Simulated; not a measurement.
# Hg2In4S8, a composed functional: a self-consistent calculation at fixed positions

Program: an electronic-structure code (development build), plane waves with its own PAW datasets. The cell is a crystal's, with a point defect. It was generated, and needn't be a real material.

## Input

Lengths are in Å, energies in eV and positions fractional. Keys for the starting density, mixing and convergence are left out.

```yaml
crystal:
  lattice:
    - [0.02484, 5.506051, 5.656908]
    - [5.560312, 0.229873, 5.451874]
    - [5.622165, 5.362871, 0.168021]
  atoms:
    - { symbol: Hg, position: [0.998582, 0.000875, 9.1e-05] }
    - { symbol: Hg, position: [0.253641, 0.247959, 0.242982] }
    - { symbol: In, position: [0.627396, 0.625864, 0.620121] }
    - { symbol: S, position: [0.120544, 0.607116, 0.627887] }
    - { symbol: In, position: [0.631739, 0.630059, 0.127725] }
    - { symbol: In, position: [0.623844, 0.126873, 0.624656] }
    - { symbol: S, position: [0.377533, 0.402063, 0.39215] }
    - { symbol: S, position: [0.408438, 0.863413, 0.85642] }
    - { symbol: In, position: [0.386743, 0.380151, 0.838864] }
    - { symbol: S, position: [0.853794, 0.430043, 0.866464] }
    - { symbol: S, position: [0.836129, 0.376126, 0.383147] }
    - { symbol: S, position: [0.858153, 0.871349, 0.849836] }
    - { symbol: S, position: [0.380196, 0.837288, 0.396375] }
    - { symbol: S, position: [0.873739, 0.84035, 0.418139] }
kpoints:
  mp_grid: { grid: [3, 3, 3], shift: [0.0, 0.5, 0.5] }
magnetization:
  spin_polarized: false
scf:
  occupations: { method: fermi_dirac }
  lower_state_search: "off"
hamiltonian:
  pseudopotentials: { kind: paw }
  xc: { exchange: pbe, correlation: lda }
basis:
  ecutwfc: 420
```

## Result

- Free energy: -57780.0256 eV per cell, -4127.1447 eV per atom (its zero depends on the PAW datasets)
- Energy extrapolated to zero smearing: -57779.9563 eV per cell
- Valence electrons: 140
- k-points at the start of the run: 14
- Spin: not polarised

Electrons near each atom are the smooth valence density's integral over a sphere (radii in Å: Hg 1.40, In 1.40, S 1.32). The spheres may overlap, only waves up to 11 Å⁻¹ are summed, and the values aren't ionic charges.

| Atom | Electrons |
|---|---|
| Hg 1 | 18.51 |
| Hg 2 | 18.68 |
| In 3 | 11.56 |
| S 4 | 5.17 |
| In 5 | 11.50 |
| In 6 | 11.63 |
| S 7 | 5.29 |
| S 8 | 5.36 |
| In 9 | 11.72 |
| S 10 | 5.34 |
| S 11 | 5.44 |
| S 12 | 5.35 |
| S 13 | 5.34 |
| S 14 | 5.35 |

Long-wave Fourier components of the smooth valence density, as the integral over the cell of the density times exp(-iG·r), in electrons:

| h k l | d, Å | Re | Im |
|---|---|---|---|
| 1 1 1 | 6.463 | -3.61 | 6.56 |
| 1 0 0 | 6.422 | -10.1 | 1.94 |
| 0 0 1 | 6.192 | 6.16 | 2.41 |
| 0 1 0 | 6.099 | -1.77 | -6.97 |
| 0 1 1 | 5.578 | 2.13 | -0.89 |
| 1 1 0 | 5.460 | -0.81 | 0.26 |
| 1 0 1 | 5.310 | 0.98 | -12.3 |
| 2 1 1 | 3.946 | 41.6 | -2.05 |
| 1 0 -1 | 3.917 | 30.7 | 1.49 |
| 1 2 1 | 3.887 | 30.6 | 3.93 |
| 1 1 2 | 3.877 | 20.1 | 0.28 |
| 1 -1 0 | 3.815 | 40.9 | -1.23 |
| 0 1 -1 | 3.682 | 19.2 | -0.18 |
| 1 2 2 | 3.373 | 31.4 | -25.5 |

This state isn't known to be the ground state.
